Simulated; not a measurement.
# Cu6S8P2, PBE: a self-consistent calculation at fixed positions

Program: an electronic-structure code (development build), plane waves with its own PAW datasets. The cell matches entry 1536131 of the Crystallography Open Database, at 0.981 times its volume per atom.

## Input

Lengths are in Å, energies in eV and positions fractional. Keys for the starting density, mixing and convergence are left out.

```yaml
crystal:
  lattice:
    - [6.419292, 0.0, 0.0]
    - [0.0, 7.383179, 0.0]
    - [0.0, 0.0, 6.141056]
  atoms:
    - { symbol: Cu, position: [0.165, 0.0, 0.5] }
    - { symbol: Cu, position: [0.835, 0.5, 0.0] }
    - { symbol: S, position: [0.33, 0.255, 0.367] }
    - { symbol: S, position: [0.67, 0.245, 0.867] }
    - { symbol: S, position: [0.67, 0.755, 0.867] }
    - { symbol: S, position: [0.33, 0.745, 0.367] }
    - { symbol: P, position: [0.82, 0.0, 0.0] }
    - { symbol: P, position: [0.18, 0.5, 0.5] }
    - { symbol: Cu, position: [0.333, 0.245, 0.99] }
    - { symbol: Cu, position: [0.667, 0.255, 0.49] }
    - { symbol: Cu, position: [0.667, 0.745, 0.49] }
    - { symbol: Cu, position: [0.333, 0.755, 0.99] }
    - { symbol: S, position: [0.83, 0.0, 0.36] }
    - { symbol: S, position: [0.17, 0.5, 0.86] }
    - { symbol: S, position: [0.14, 0.0, 0.875] }
    - { symbol: S, position: [0.86, 0.5, 0.375] }
kpoints:
  mp_grid: { grid: [3, 3, 3], shift: [0.5, 0.5, 0.5] }
magnetization:
  spin_polarized: false
scf:
  occupations: { method: fermi_dirac }
  lower_state_search: "off"
hamiltonian:
  pseudopotentials: { kind: paw }
  xc: pbe
basis:
  ecutwfc: 420
```

## Result

- Free energy: -48482.9371 eV per cell, -3030.1836 eV per atom (its zero depends on the PAW datasets)
- Energy extrapolated to zero smearing: -48482.9282 eV per cell
- Valence electrons: 172
- k-points at the start of the run: 8
- Spin: not polarised

Electrons near each atom are the smooth valence density's integral over a sphere (radii in Å: Cu 1.40, S 1.32, P 1.39). The spheres may overlap, only waves up to 11 Å⁻¹ are summed, and the values aren't ionic charges.

| Atom | Electrons |
|---|---|
| Cu 1 | 18.76 |
| Cu 2 | 18.76 |
| S 3 | 5.46 |
| S 4 | 5.46 |
| S 5 | 5.46 |
| S 6 | 5.46 |
| P 7 | 4.87 |
| P 8 | 4.87 |
| Cu 9 | 18.78 |
| Cu 10 | 18.78 |
| Cu 11 | 18.78 |
| Cu 12 | 18.78 |
| S 13 | 5.47 |
| S 14 | 5.47 |
| S 15 | 5.49 |
| S 16 | 5.49 |

Long-wave Fourier components of the smooth valence density, as its integral over the cell times exp(-iG·r), in electrons:

| h k l | d, Å | Re | Im |
|---|---|---|---|
| 1 0 0 | 6.419 | -12.4 | 0.00 |
| 1 1 0 | 4.844 | 0.00 | -23.9 |
| 1 -1 0 | 4.844 | 0.00 | -23.9 |
| 0 1 1 | 4.721 | -24.4 | 0.00 |
| 0 1 -1 | 4.721 | -24.4 | 0.00 |
| 1 0 1 | 4.438 | 3.02 | -23.0 |
| 1 0 -1 | 4.438 | -3.02 | -23.0 |
| 1 1 1 | 3.803 | -14.2 | 0.28 |
| 1 1 -1 | 3.803 | -14.2 | -0.28 |
| 1 -1 1 | 3.803 | -14.2 | 0.28 |
| 1 -1 -1 | 3.803 | -14.2 | -0.28 |
| 0 2 0 | 3.692 | -26.9 | 0.00 |
| 2 0 0 | 3.210 | -57.3 | 0.00 |
| 1 2 0 | 3.200 | 58.5 | 0.00 |

This state isn't known to be the ground state.
